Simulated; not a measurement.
# Fe4K4S8, a composed functional: a self-consistent calculation at fixed positions

Program: an electronic-structure code (development build), plane waves with its own PAW datasets. The cell matches entry 1008338 of the Crystallography Open Database, at 1.014 times its volume per atom.

## Input

Lengths are in Å, energies in eV and positions fractional. Keys for the starting density, mixing and convergence are left out.

```yaml
crystal:
  lattice:
    - [7.11759095, 0.0, 0.0]
    - [5.69379143, -5.67829831, -4.98132902]
    - [5.69379143, 5.67829831, -4.98132902]
  atoms:
    - { symbol: Fe, position: [0.125, 0.87832, 0.87168], spin: 4.0 }
    - { symbol: Fe, position: [0.625, 0.37832, 0.37168], spin: 4.0 }
    - { symbol: Fe, position: [0.375, 0.62168, 0.62832], spin: 4.0 }
    - { symbol: Fe, position: [0.875, 0.12168, 0.12832], spin: 4.0 }
    - { symbol: K, position: [0.125, 0.5178, 0.2322] }
    - { symbol: K, position: [0.625, 0.0178, 0.7322] }
    - { symbol: K, position: [0.375, 0.9822, 0.2678] }
    - { symbol: K, position: [0.875, 0.4822, 0.7678] }
    - { symbol: S, position: [0.2494, 0.8368, 0.0564] }
    - { symbol: S, position: [0.7494, 0.3368, 0.5564] }
    - { symbol: S, position: [0.0006, 0.6936, 0.9132] }
    - { symbol: S, position: [0.5006, 0.1936, 0.4132] }
    - { symbol: S, position: [0.2506, 0.6632, 0.4436] }
    - { symbol: S, position: [0.7506, 0.1632, 0.9436] }
    - { symbol: S, position: [0.4994, 0.8064, 0.5868] }
    - { symbol: S, position: [0.9994, 0.3064, 0.0868] }
kpoints:
  mp_grid: { grid: [4, 3, 3], shift: [0.5, 0.0, 0.0] }
magnetization:
  spin_polarized: true
scf:
  occupations: { method: fermi_dirac }
hamiltonian:
  pseudopotentials: { kind: paw }
  xc:
    exchange: { pbe: { weight: 1.0, kappa: 0.898, mu: 0.1396 } }
    correlation: pbe
basis:
  ecutwfc: 420
```

## Result

- Free energy: -30975.6703 eV per cell, -1935.9794 eV per atom (its zero depends on the PAW datasets)
- Energy extrapolated to zero smearing: -30975.6512 eV per cell
- Valence electrons: 148
- k-points at the start of the run: 18 (the crystal's symmetry wasn't imposed)
- Spin: collinear
- Total spin moment of the cell: about 0.0 μB

Electrons near each atom are the smooth valence density's integral over a sphere (radii in Å: Fe 1.40, K 1.40, S 1.32). The spheres may overlap, only waves up to 11 Å⁻¹ are summed, and the values aren't ionic charges. The spin moments are the program's own, from other spheres that don't overlap.

| Atom | Electrons | Spin moment, μB |
|---|---|---|
| Fe 1 | 15.88 | 2.81 |
| Fe 2 | 15.88 | 2.81 |
| Fe 3 | 15.88 | -2.81 |
| Fe 4 | 15.88 | -2.81 |
| K 5 | 7.81 | 0.00 |
| K 6 | 7.81 | 0.00 |
| K 7 | 7.81 | 0.00 |
| K 8 | 7.81 | 0.00 |
| S 9 | 5.35 | 0.00 |
| S 10 | 5.35 | 0.00 |
| S 11 | 5.35 | 0.00 |
| S 12 | 5.35 | 0.00 |
| S 13 | 5.35 | 0.00 |
| S 14 | 5.35 | 0.00 |
| S 15 | 5.35 | 0.00 |
| S 16 | 5.35 | 0.00 |

Long-wave Fourier components of the smooth valence density, as its integral over the cell times exp(-iG·r), in electrons:

| h k l | d, Å | Re | Im |
|---|---|---|---|
| 0 1 -1 | 5.678 | 58.0 | 0.00 |
| 1 0 1 | 5.669 | 48.8 | 0.00 |
| 1 1 0 | 5.669 | 48.8 | 0.00 |
| 1 1 2 | 4.601 | 8.05 | 0.00 |
| 1 2 1 | 4.601 | -8.05 | 0.00 |
| 0 2 0 | 3.745 | 7.86 | 0.00 |
| 0 0 2 | 3.745 | -7.86 | 0.00 |
| 1 -1 2 | 3.276 | 62.8 | 0.00 |
| 1 2 -1 | 3.276 | 62.8 | 0.00 |
| 2 1 1 | 3.271 | 50.5 | 0.00 |
| 1 -1 0 | 3.234 | -30.1 | 0.00 |
| 1 0 -1 | 3.234 | 30.1 | 0.00 |
| 1 3 0 | 3.025 | 3.84 | 0.00 |
| 1 0 3 | 3.025 | -3.84 | 0.00 |

This state isn't known to be the ground state.
